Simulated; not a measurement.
# Sm4As4Te4, PBE: a self-consistent calculation at fixed positions

Program: an electronic-structure code (development build), plane waves with its own PAW datasets. The cell is disordered. It was generated, and needn't be a real material.

## Input

Lengths are in Å, energies in eV and positions fractional. Keys for the starting density, mixing and convergence are left out.

```yaml
crystal:
  lattice:
    - [7.106419, -1.02177, 1.964315]
    - [1.76805, 7.150579, -0.645585]
    - [0.500285, -0.210853, 6.302419]
  atoms:
    - { symbol: Sm, position: [0.820038, 0.212258, 0.930728] }
    - { symbol: Sm, position: [0.9065, 0.889371, 0.441982] }
    - { symbol: Sm, position: [0.264608, 0.315078, 0.463887] }
    - { symbol: Sm, position: [0.426052, 0.634353, 0.942756] }
    - { symbol: As, position: [0.190421, 0.722347, 0.642945] }
    - { symbol: As, position: [0.786331, 0.786393, 0.02005] }
    - { symbol: As, position: [0.182787, 0.314508, 0.019522] }
    - { symbol: As, position: [0.15012, 0.970307, 0.97421] }
    - { symbol: Te, position: [0.838043, 0.491647, 0.576815] }
    - { symbol: Te, position: [0.616555, 0.549152, 0.307713] }
    - { symbol: Te, position: [0.49214, 0.079776, 0.757791] }
    - { symbol: Te, position: [0.447391, 0.905026, 0.355854] }
kpoints:
  mp_grid: { grid: [3, 3, 3], shift: [0.5, 0.5, 0.0] }
magnetization:
  spin_polarized: false
scf:
  occupations: { method: fermi_dirac }
  lower_state_search: "off"
hamiltonian:
  pseudopotentials: { kind: paw }
  xc: pbe
basis:
  ecutwfc: 420
```

## Result

- Free energy: -80309.1476 eV per cell, -6692.4290 eV per atom (its zero depends on the PAW datasets)
- Energy extrapolated to zero smearing: -80307.5328 eV per cell
- Valence electrons: 188
- k-points at the start of the run: 14
- Spin: not polarised

Electrons near each atom are the smooth valence density's integral over a sphere (radii in Å: Sm 1.40, As 1.40, Te 1.40). The spheres may overlap, only waves up to 11 Å⁻¹ are summed, and the values aren't ionic charges.

| Atom | Electrons |
|---|---|
| Sm 1 | 13.73 |
| Sm 2 | 13.70 |
| Sm 3 | 13.71 |
| Sm 4 | 13.73 |
| As 5 | 14.07 |
| As 6 | 14.00 |
| As 7 | 14.07 |
| As 8 | 14.13 |
| Te 9 | 14.20 |
| Te 10 | 14.29 |
| Te 11 | 14.23 |
| Te 12 | 14.27 |

Long-wave Fourier components of the smooth valence density, as its integral over the cell times exp(-iG·r), in electrons:

| h k l | d, Å | Re | Im |
|---|---|---|---|
| 0 1 0 | 7.309 | 4.40 | 14.7 |
| 1 0 0 | 6.946 | -5.08 | -6.58 |
| 0 0 1 | 5.889 | 5.82 | 8.31 |
| 1 0 1 | 5.564 | 11.1 | 6.25 |
| 1 1 0 | 5.350 | -6.93 | -13.4 |
| 0 1 -1 | 4.918 | 4.47 | -13.9 |
| 1 -1 0 | 4.770 | 12.6 | -1.76 |
| 1 -1 1 | 4.503 | 22.2 | -12.6 |
| 1 1 1 | 4.355 | 0.11 | -1.05 |
| 0 1 1 | 4.313 | 18.9 | -3.72 |
| 1 0 -1 | 3.868 | -4.51 | -8.64 |
| 1 1 -1 | 3.656 | 23.2 | -16.4 |
| 0 2 0 | 3.654 | -3.73 | 12.1 |
| 2 0 1 | 3.599 | -16.0 | -17.7 |

This state isn't known to be the ground state.
